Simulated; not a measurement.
# Ba, a composed functional: a self-consistent calculation at fixed positions

Program: an electronic-structure code (development build), plane waves with its own PAW datasets. The system is an isolated atom, molecule or cluster in a periodic box.

## Input

Lengths are in Å, energies in eV and positions fractional. Keys for the starting density, mixing and convergence are left out.

```yaml
crystal:
  lattice:
    - [8.691389, 0.0, 0.0]
    - [0.0, 10.331422, 0.0]
    - [0.0, 0.0, 11.555874]
  atoms:
    - { symbol: Ba, position: [0.395082, 0.056664, 0.694582] }
kpoints:
  mp_grid: { grid: [1, 1, 1], shift: [0.0, 0.0, 0.0] }
magnetization:
  spin_polarized: false
scf:
  occupations: { method: fermi_dirac }
  lower_state_search: "off"
hamiltonian:
  pseudopotentials: { kind: paw }
  xc: { exchange: { rpbe: 0.18, pbe: 0.82 }, correlation: pbesol }
basis:
  ecutwfc: 420
```

## Result

- Free energy: -5960.3652 eV per cell, -5960.3652 eV per atom (its zero depends on the PAW datasets)
- Energy extrapolated to zero smearing: -5960.3581 eV per cell
- Valence electrons: 10
- k-points at the start of the run: 1
- Spin: not polarised

Electrons near each atom are the smooth valence density's integral over a sphere (radii in Å: Ba 1.40). The spheres may overlap, only waves up to 11 Å⁻¹ are summed, and the values aren't ionic charges.

| Atom | Electrons |
|---|---|
| Ba 1 | 7.19 |

Long-wave Fourier components of the smooth valence density, as its integral over the cell times exp(-iG·r), in electrons:

| h k l | d, Å | Re | Im |
|---|---|---|---|
| 0 0 1 | 11.556 | -3.06 | 8.44 |
| 0 1 0 | 10.331 | 8.18 | -3.04 |
| 1 0 0 | 8.691 | -6.49 | -5.03 |
| 0 1 1 | 7.702 | 0.06 | 7.94 |
| 0 1 -1 | 7.702 | -5.14 | -6.05 |
| 1 0 1 | 6.946 | 6.36 | -4.02 |
| 1 0 -1 | 6.946 | -2.30 | 7.16 |
| 1 1 0 | 6.651 | -7.02 | -2.20 |
| 1 -1 0 | 6.651 | -3.88 | -6.25 |
| 0 0 2 | 5.778 | -5.27 | -4.41 |
| 1 1 1 | 5.764 | 4.12 | -5.41 |
| 1 1 -1 | 5.764 | 0.31 | 6.79 |
| 1 -1 1 | 5.764 | 6.65 | -1.40 |
| 1 -1 -1 | 5.764 | -4.21 | 5.34 |

This state isn't known to be the ground state.
